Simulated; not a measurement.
# SiCo2Mn, a composed functional: a self-consistent calculation at fixed positions

Program: an electronic-structure code (development build), plane waves with its own PAW datasets. The cell is strained, with displaced atoms. It was generated, and needn't be a real material.

## Input

Lengths are in Å, energies in eV and positions fractional. Keys for the starting density, mixing and convergence are left out.

```yaml
crystal:
  lattice:
    - [-0.00296, 2.866698, 2.877216]
    - [2.859364, 0.002136, 2.87212]
    - [2.861253, 2.863492, 0.000246]
  atoms:
    - { symbol: Si, position: [0.480173, 0.50428, 0.51051], spin: 0.0 }
    - { symbol: Co, position: [0.25695, 0.244262, 0.213312], spin: 3.0 }
    - { symbol: Co, position: [0.763997, 0.763742, 0.748176], spin: 3.0 }
    - { symbol: Mn, position: [0.022784, 0.00944, 0.989488], spin: 4.5 }
kpoints:
  mp_grid: { grid: [5, 5, 5], shift: [0, 0, 0] }
magnetization:
  spin_polarized: true
scf:
  occupations: { method: fermi_dirac }
hamiltonian:
  pseudopotentials: { kind: paw }
  xc: { preset: r2scan0, exx: 0.313 }
basis:
  ecutwfc: 500
```

## Result

- Free energy: -14798.5644 eV per cell, -3699.6411 eV per atom (its zero depends on the PAW datasets)
- Energy extrapolated to zero smearing: -14798.5606 eV per cell
- Valence electrons: 53
- k-points at the start of the run: 63
- Spin: collinear
- Total spin moment of the cell: about 6.6 μB

Electrons near each atom are the smooth valence density's integral over a sphere (radii in Å: Si 1.40, Co 1.39, Mn 1.40). The spheres may overlap, only waves up to 11 Å⁻¹ are summed, and the values aren't ionic charges. The spin moments are the program's own, from other spheres that don't overlap.

| Atom | Electrons | Spin moment, μB |
|---|---|---|
| Si 1 | 3.67 | -0.12 |
| Co 2 | 17.07 | 1.66 |
| Co 3 | 17.03 | 1.65 |
| Mn 4 | 14.71 | 3.71 |

Long-wave Fourier components of the smooth valence density, as the integral over the cell of the density times exp(-iG·r), in electrons:

| h k l | d, Å | Re | Im |
|---|---|---|---|
| 1 0 0 | 3.315 | 10.2 | -1.80 |
| 1 1 1 | 3.310 | 4.38 | -1.71 |
| 0 0 1 | 3.310 | 12.6 | 1.18 |
| 0 1 0 | 3.307 | 11.3 | -0.66 |
| 1 1 0 | 2.874 | -13.7 | 0.31 |
| 1 0 1 | 2.864 | -13.5 | -2.09 |
| 0 1 1 | 2.862 | -13.2 | -2.38 |
| 2 1 1 | 2.031 | 26.2 | -2.77 |
| 1 0 -1 | 2.030 | 26.5 | -5.17 |
| 0 1 -1 | 2.027 | 26.7 | -3.77 |
| 1 2 1 | 2.026 | 26.2 | -1.38 |
| 1 -1 0 | 2.025 | 27.0 | -1.42 |
| 1 1 2 | 2.024 | 25.8 | 2.25 |
| 2 1 0 | 1.734 | 4.49 | -1.88 |

This state isn't known to be the ground state.
